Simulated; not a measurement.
# O2C3NH3, PBE: a self-consistent calculation at fixed positions

Program: an electronic-structure code (development build), plane waves with its own PAW datasets. The system is an isolated atom, molecule or cluster in a periodic box.

## Input

Lengths are in Å, energies in eV and positions fractional. Keys for the starting density, mixing and convergence are left out.

```yaml
crystal:
  lattice:
    - [12.789153, 0.0, 0.0]
    - [0.0, 11.8874, 0.0]
    - [0.0, 0.0, 13.485043]
  atoms:
    - { symbol: O, position: [0.639599278, 0.38519232, 0.423760886] }
    - { symbol: C, position: [0.574888512, 0.455995619, 0.403448877] }
    - { symbol: "N", position: [0.557128718, 0.550464299, 0.476410121] }
    - { symbol: C, position: [0.459980963, 0.517588289, 0.539478224] }
    - { symbol: O, position: [0.360400722, 0.552451251, 0.512742507], spin: 1.0 }
    - { symbol: C, position: [0.481146038, 0.449956074, 0.617169881], spin: 1.0 }
    - { symbol: H, position: [0.523632482, 0.449580141, 0.339007884] }
    - { symbol: H, position: [0.530756069, 0.61480768, 0.437036044] }
    - { symbol: H, position: [0.41789602, 0.427148682, 0.660992116] }
kpoints:
  mp_grid: { grid: [1, 1, 1], shift: [0.0, 0.0, 0.0] }
magnetization:
  spin_polarized: true
scf:
  occupations: { method: fermi_dirac }
hamiltonian:
  pseudopotentials: { kind: paw }
  xc: pbe
basis:
  ecutwfc: 420
```

## Result

- Free energy: -2312.4403 eV per cell, -256.9378 eV per atom (its zero depends on the PAW datasets)
- Energy extrapolated to zero smearing: -2312.4381 eV per cell
- Valence electrons: 32
- k-points at the start of the run: 1
- Spin: collinear
- Total spin moment of the cell: about 2.0 μB

Electrons near each atom are the smooth valence density's integral over a sphere (radii in Å: O 0.95, C 1.06, N 1.02, H 0.66). The spheres may overlap, only waves up to 11 Å⁻¹ are summed, and the values aren't ionic charges. The spin moments are the program's own, from other spheres that don't overlap.

| Atom | Electrons | Spin moment, μB |
|---|---|---|
| O 1 | 5.91 | 0.00 |
| C 2 | 5.08 | 0.00 |
| N 3 | 5.33 | 0.01 |
| C 4 | 4.69 | -0.01 |
| O 5 | 5.60 | 0.35 |
| C 6 | 4.14 | 0.25 |
| H 7 | 0.87 | 0.00 |
| H 8 | 1.02 | 0.00 |
| H 9 | 0.92 | 0.01 |

Long-wave Fourier components of the smooth valence density, as its integral over the cell times exp(-iG·r), in electrons:

| h k l | d, Å | Re | Im |
|---|---|---|---|
| 0 0 1 | 13.485 | -27.8 | -1.96 |
| 1 0 0 | 12.789 | -25.7 | 1.97 |
| 0 1 0 | 11.887 | -28.2 | -2.40 |
| 1 0 1 | 9.280 | 26.8 | -0.40 |
| 1 0 -1 | 9.280 | 17.4 | -2.34 |
| 0 1 1 | 8.917 | 23.2 | 2.42 |
| 0 1 -1 | 8.917 | 25.9 | -0.05 |
| 1 1 0 | 8.707 | 27.0 | 0.69 |
| 1 -1 0 | 8.707 | 18.7 | -2.44 |
| 1 1 1 | 7.315 | -26.8 | -2.35 |
| 1 1 -1 | 7.315 | -20.2 | 2.02 |
| 1 -1 1 | 7.315 | -20.5 | 2.16 |
| 1 -1 -1 | 7.315 | -11.4 | -0.09 |
| 0 0 2 | 6.742 | 18.0 | 3.71 |

This state isn't known to be the ground state.
